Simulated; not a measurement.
# YbGa2Au2, LDA: a self-consistent calculation at fixed positions

Program: an electronic-structure code (development build), plane waves with its own PAW datasets. The cell is a known structure type with other elements put in, at an estimated volume. It was generated, and needn't be a real material.

## Input

Lengths are in Å, energies in eV and positions fractional. Keys for the starting density, mixing and convergence are left out.

```yaml
crystal:
  lattice:
    - [0.0, 4.32480658, 0.0]
    - [4.32480658, 0.0, 0.0]
    - [2.1624038, 2.1624038, -5.07569004]
  atoms:
    - { symbol: Yb, position: [0.0, 0.0, 0.0] }
    - { symbol: Ga, position: [0.39, 0.39, 0.22] }
    - { symbol: Ga, position: [0.61, 0.61, 0.78] }
    - { symbol: Au, position: [0.75, 0.25, 0.5] }
    - { symbol: Au, position: [0.25, 0.75, 0.5] }
kpoints:
  mp_grid: { grid: [5, 5, 4], shift: [0.5, 0.5, 0.0] }
magnetization:
  spin_polarized: false
scf:
  occupations: { method: fermi_dirac, width: 0.0318 }
  lower_state_search: "off"
hamiltonian:
  pseudopotentials: { kind: paw }
  xc: lda
basis:
  ecutwfc: 420
```

## Result

- Free energy: -46707.1898 eV per cell, -9341.4380 eV per atom (its zero depends on the PAW datasets)
- Energy extrapolated to zero smearing: -46707.1805 eV per cell
- Valence electrons: 88
- k-points at the start of the run: 33
- Spin: not polarised

Electrons near each atom are the smooth valence density's integral over a sphere (radii in Å: Yb 1.40, Ga 1.40, Au 1.40). The spheres may overlap, only waves up to 11 Å⁻¹ are summed, and the values aren't ionic charges.

| Atom | Electrons |
|---|---|
| Yb 1 | 21.97 |
| Ga 2 | 12.42 |
| Ga 3 | 12.42 |
| Au 4 | 18.01 |
| Au 5 | 18.01 |

Long-wave Fourier components of the smooth valence density, as its integral over the cell times exp(-iG·r), in electrons:

| h k l | d, Å | Re | Im |
|---|---|---|---|
| 0 0 1 | 5.076 | -7.03 | 0.00 |
| 0 1 1 | 3.979 | 2.87 | 0.00 |
| 1 0 0 | 3.979 | 2.87 | 0.00 |
| 1 0 1 | 3.979 | 2.87 | 0.00 |
| 0 1 0 | 3.979 | 2.87 | 0.00 |
| 1 1 1 | 3.058 | 11.2 | 0.00 |
| 1 -1 0 | 3.058 | 11.2 | 0.00 |
| 0 1 2 | 2.665 | 23.3 | 0.00 |
| 0 1 -1 | 2.665 | 23.3 | 0.00 |
| 1 0 2 | 2.665 | 23.3 | 0.00 |
| 1 0 -1 | 2.665 | 23.3 | 0.00 |
| 1 1 0 | 2.619 | 38.6 | 0.00 |
| 1 1 2 | 2.619 | 38.6 | 0.00 |
| 1 -1 1 | 2.619 | 38.6 | 0.00 |

This state isn't known to be the ground state.
